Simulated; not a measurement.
# Si2LuPt2, PBE: a self-consistent calculation at fixed positions

Program: an electronic-structure code (development build), plane waves with its own PAW datasets. The cell matches entry 1538219 of the Crystallography Open Database, at 1.047 times its volume per atom.

## Input

Lengths are in Å, energies in eV and positions fractional. Keys for the starting density, mixing and convergence are left out.

```yaml
crystal:
  lattice:
    - [0.0, 4.15812, 0.0]
    - [4.15812, 0.0, 0.0]
    - [2.07906, 2.07906, -5.0457]
  atoms:
    - { symbol: Si, position: [0.37, 0.37, 0.26] }
    - { symbol: Si, position: [0.63, 0.63, 0.74] }
    - { symbol: Lu, position: [0.0, 0.0, 0.0] }
    - { symbol: Pt, position: [0.75, 0.25, 0.5] }
    - { symbol: Pt, position: [0.25, 0.75, 0.5] }
kpoints:
  mp_grid: { grid: [5, 5, 4], shift: [0.0, 0.0, 0.0] }
magnetization:
  spin_polarized: false
scf:
  occupations: { method: fermi_dirac }
  lower_state_search: "off"
hamiltonian:
  pseudopotentials: { kind: paw }
  xc: pbe
basis:
  ecutwfc: 420
```

## Result

- Free energy: -41054.4908 eV per cell, -8210.8982 eV per atom (its zero depends on the PAW datasets)
- Energy extrapolated to zero smearing: -41054.4486 eV per cell
- Valence electrons: 69
- k-points at the start of the run: 33
- Spin: not polarised

Electrons near each atom are the smooth valence density's integral over a sphere (radii in Å: Si 1.40, Lu 1.40, Pt 1.40). The spheres may overlap, only waves up to 11 Å⁻¹ are summed, and the values aren't ionic charges.

| Atom | Electrons |
|---|---|
| Si 1 | 3.85 |
| Si 2 | 3.85 |
| Lu 3 | 22.73 |
| Pt 4 | 17.31 |
| Pt 5 | 17.31 |

Long-wave Fourier components of the smooth valence density, as its integral over the cell times exp(-iG·r), in electrons:

| h k l | d, Å | Re | Im |
|---|---|---|---|
| 0 0 1 | 5.046 | -8.74 | 0.00 |
| 0 1 0 | 3.845 | 16.8 | 0.00 |
| 0 1 1 | 3.845 | 16.8 | 0.00 |
| 1 0 0 | 3.845 | 16.8 | 0.00 |
| 1 0 1 | 3.845 | 16.8 | 0.00 |
| 1 1 1 | 2.940 | -2.46 | 0.00 |
| 1 -1 0 | 2.940 | -2.46 | 0.00 |
| 0 1 2 | 2.615 | 16.7 | 0.00 |
| 0 1 -1 | 2.615 | 16.7 | 0.00 |
| 1 0 2 | 2.615 | 16.7 | 0.00 |
| 1 0 -1 | 2.615 | 16.7 | 0.00 |
| 1 1 0 | 2.540 | 33.5 | 0.00 |
| 1 1 2 | 2.540 | 33.4 | 0.00 |
| 1 -1 1 | 2.540 | 33.5 | 0.00 |

This state isn't known to be the ground state.
